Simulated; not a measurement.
# Ta2O5, B3LYP: a self-consistent calculation at fixed positions

Program: an electronic-structure code (development build), plane waves with its own PAW datasets. The cell matches entry 2102124 of the Crystallography Open Database, at 1.000 times its volume per atom.

## Input

Lengths are in Å, energies in eV and positions fractional. Keys for the starting density, mixing and convergence are left out.

```yaml
crystal:
  lattice:
    - [2.6126, 2.34955, 0.0]
    - [2.6126, -2.34955, 0.0]
    - [1.82822, 0.0, -5.56057]
  atoms:
    - { symbol: Ta, position: [0.2172, 0.2172, 0.7304] }
    - { symbol: Ta, position: [0.7828, 0.7828, 0.2696] }
    - { symbol: O, position: [0.353, 0.025, 0.066] }
    - { symbol: O, position: [0.975, 0.647, 0.934] }
    - { symbol: O, position: [0.771, 0.409, 0.677] }
    - { symbol: O, position: [0.591, 0.229, 0.323] }
    - { symbol: O, position: [0.201, 0.799, 0.5] }
kpoints:
  mp_grid: { grid: [4, 4, 2], shift: [0, 0, 0] }
magnetization:
  spin_polarized: false
scf:
  occupations: { method: fermi_dirac, width: 0.0121 }
hamiltonian:
  pseudopotentials: { kind: paw }
  xc: b3lyp
basis:
  ecutwfc: 420
```

## Result

The hybrid ran on the mesh above. Its free energy and density were then corrected to a 5×5×3 mesh, by adding the change that a BLYP run showed between the two meshes.

- Free energy: -22737.8547 eV per cell, -3248.2650 eV per atom (its zero depends on the PAW datasets)
- Valence electrons: 56
- k-points at the start of the run: 14
- Spin: not polarised

Electrons near each atom are the smooth valence density's integral over a sphere (radii in Å: Ta 1.40, O 0.95). The spheres may overlap, only waves up to 11 Å⁻¹ are summed, and the values aren't ionic charges.

| Atom | Electrons |
|---|---|
| Ta 1 | 11.93 |
| Ta 2 | 11.93 |
| O 3 | 5.81 |
| O 4 | 5.81 |
| O 5 | 6.06 |
| O 6 | 6.06 |
| O 7 | 5.87 |

Long-wave Fourier components of the smooth valence density, as its integral over the cell times exp(-iG·r), in electrons:

| h k l | d, Å | Re | Im |
|---|---|---|---|
| 0 0 1 | 5.561 | -2.65 | 0.00 |
| 0 1 0 | 3.413 | 2.86 | 0.33 |
| 1 0 0 | 3.413 | 2.86 | -0.33 |
| 0 1 1 | 3.235 | 11.0 | -5.68 |
| 1 0 1 | 3.235 | 11.0 | 5.68 |
| 0 0 2 | 2.780 | -6.35 | 0.00 |
| 0 1 -1 | 2.665 | -6.30 | 7.76 |
| 1 0 -1 | 2.665 | -6.30 | -7.76 |
| 1 1 1 | 2.587 | -1.36 | 0.00 |
| 1 1 0 | 2.482 | -7.46 | 0.00 |
| 0 1 2 | 2.425 | -1.90 | 7.64 |
| 1 0 2 | 2.425 | -1.90 | -7.64 |
| 1 -1 0 | 2.350 | -2.18 | -14.5 |
| 1 1 2 | 2.229 | -3.75 | 0.00 |

This state isn't known to be the ground state.
